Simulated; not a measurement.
# Pd3Ce3Ni3, r2SCAN: a self-consistent calculation at fixed positions

Program: an electronic-structure code (development build), plane waves with its own PAW datasets. The cell is a known structure type with other elements put in, at an estimated volume. It was generated, and needn't be a real material.

## Input

Lengths are in Å, energies in eV and positions fractional. Keys for the starting density, mixing and convergence are left out.

```yaml
crystal:
  lattice:
    - [7.343204, 0.0, 0.0]
    - [-3.671602, 6.359406, 0.0]
    - [0.0, 0.0, 4.024747]
  atoms:
    - { symbol: Pd, position: [0.0, 0.0, 0.0] }
    - { symbol: Ce, position: [0.41444, 0.0, 0.0] }
    - { symbol: Ce, position: [0.58556, 0.58556, 0.0] }
    - { symbol: Ce, position: [0.0, 0.41444, 0.0] }
    - { symbol: Ni, position: [0.7612, 0.0, 0.5] }
    - { symbol: Ni, position: [0.2388, 0.2388, 0.5] }
    - { symbol: Ni, position: [0.0, 0.7612, 0.5] }
    - { symbol: Pd, position: [0.6667, 0.3333, 0.5] }
    - { symbol: Pd, position: [0.3333, 0.6667, 0.5] }
kpoints:
  mp_grid: { grid: [3, 3, 5], shift: [0.0, 0.0, 0.0] }
magnetization:
  spin_polarized: false
scf:
  occupations: { method: cold, width: 0.0721 }
  lower_state_search: standard
hamiltonian:
  pseudopotentials: { kind: paw }
  xc: r2scan
basis:
  ecutwfc: 500
```

## Result

- Free energy: -58264.8176 eV per cell, -6473.8686 eV per atom (its zero depends on the PAW datasets)
- Energy extrapolated to zero smearing: -58264.8173 eV per cell
- Valence electrons: 144
- k-points at the start of the run: 12
- Spin: not polarised

Electrons near each atom are the smooth valence density's integral over a sphere (radii in Å: Pd 1.40, Ce 1.40, Ni 1.38). The spheres may overlap, only waves up to 11 Å⁻¹ are summed, and the values aren't ionic charges.

| Atom | Electrons |
|---|---|
| Pd 1 | 17.34 |
| Ce 2 | 9.27 |
| Ce 3 | 9.27 |
| Ce 4 | 9.27 |
| Ni 5 | 17.35 |
| Ni 6 | 17.35 |
| Ni 7 | 17.35 |
| Pd 8 | 17.38 |
| Pd 9 | 17.38 |

Long-wave Fourier components of the smooth valence density, as its integral over the cell times exp(-iG·r), in electrons:

| h k l | d, Å | Re | Im |
|---|---|---|---|
| 1 0 0 | 6.359 | 12.5 | 0.00 |
| 0 1 0 | 6.359 | 12.5 | 0.00 |
| 1 -1 0 | 6.359 | 12.4 | 0.00 |
| 0 0 1 | 4.025 | -39.9 | 0.00 |
| 1 1 0 | 3.672 | 20.0 | 16.1 |
| 1 -2 0 | 3.672 | 20.0 | 16.1 |
| 2 -1 0 | 3.672 | 20.0 | -16.1 |
| 0 1 1 | 3.401 | 5.27 | 0.00 |
| 0 1 -1 | 3.401 | 5.27 | 0.00 |
| 1 0 1 | 3.401 | 5.27 | 0.00 |
| 1 0 -1 | 3.401 | 5.27 | 0.00 |
| 1 -1 1 | 3.401 | 5.28 | 0.00 |
| 1 -1 -1 | 3.401 | 5.28 | 0.00 |
| 2 0 0 | 3.180 | -4.03 | 0.00 |

This state isn't known to be the ground state.
